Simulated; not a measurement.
# O4Au2In2Be, r2SCANh: a self-consistent calculation at fixed positions

Program: an electronic-structure code (development build), plane waves with its own PAW datasets. The cell is a crystal's, with a point defect. It was generated, and needn't be a real material.

## Input

Lengths are in Å, energies in eV and positions fractional. Keys for the starting density, mixing and convergence are left out.

```yaml
crystal:
  lattice:
    - [1.771701, 3.06115, -0.03717]
    - [-1.570569, 2.945027, -0.025107]
    - [-0.045308, -0.135038, 12.728388]
  atoms:
    - { symbol: O, position: [0.333971, 0.338448, 0.08428] }
    - { symbol: O, position: [0.670534, 0.651114, 0.584239] }
    - { symbol: O, position: [0.34603, 0.322235, 0.410744] }
    - { symbol: O, position: [0.660616, 0.673671, 0.915939] }
    - { symbol: Au, position: [0.341693, 0.329288, 0.248704] }
    - { symbol: Au, position: [0.656759, 0.661223, 0.75193] }
    - { symbol: In, position: [0.008499, 0.998933, 0.996832] }
    - { symbol: In, position: [0.017146, 0.983995, 0.501862] }
    - { symbol: Be, position: [0.13268, 0.43791, 0.881052] }
kpoints:
  mp_grid: { grid: [4, 4, 1], shift: [0, 0, 0] }
magnetization:
  spin_polarized: false
scf:
  occupations: { method: fermi_dirac, width: 0.0458 }
hamiltonian:
  pseudopotentials: { kind: paw }
  xc: r2scanh
basis:
  ecutwfc: 500
```

## Result

The hybrid ran on the mesh above. Its free energy and density were then corrected to a 6×6×2 mesh, by adding the change that an r2SCAN run showed between the two meshes.

- Free energy: -39909.4046 eV per cell, -4434.3783 eV per atom (its zero depends on the PAW datasets)
- Valence electrons: 90
- k-points at the start of the run: 10
- Spin: not polarised

Electrons near each atom are the smooth valence density's integral over a sphere (radii in Å: O 0.95, Au 1.40, In 1.40, Be 1.31). The spheres may overlap, only waves up to 11 Å⁻¹ are summed, and the values aren't ionic charges.

| Atom | Electrons |
|---|---|
| O 1 | 5.68 |
| O 2 | 5.68 |
| O 3 | 5.67 |
| O 4 | 5.87 |
| Au 5 | 17.83 |
| Au 6 | 17.93 |
| In 7 | 11.74 |
| In 8 | 11.40 |
| Be 9 | 3.46 |

Long-wave Fourier components of the smooth valence density, as its integral over the cell times exp(-iG·r), in electrons:

| h k l | d, Å | Re | Im |
|---|---|---|---|
| 0 0 1 | 12.726 | 1.79 | 1.43 |
| 0 0 2 | 6.363 | -0.73 | 1.94 |
| 0 0 3 | 4.242 | -1.10 | 1.73 |
| 0 0 4 | 3.182 | 30.0 | -0.23 |
| 1 0 0 | 3.003 | -6.68 | -1.54 |
| 1 1 0 | 2.997 | -4.37 | -0.49 |
| 1 0 -1 | 2.934 | 26.8 | -0.93 |
| 1 1 -1 | 2.931 | -28.8 | -0.67 |
| 1 0 1 | 2.913 | -26.1 | 0.50 |
| 1 1 1 | 2.904 | 27.4 | 0.88 |
| 0 1 0 | 2.834 | -6.01 | 0.13 |
| 0 1 -1 | 2.769 | 25.8 | 0.43 |
| 0 1 1 | 2.764 | -26.3 | -1.01 |
| 1 1 -2 | 2.733 | 19.5 | 0.34 |

This state isn't known to be the ground state.
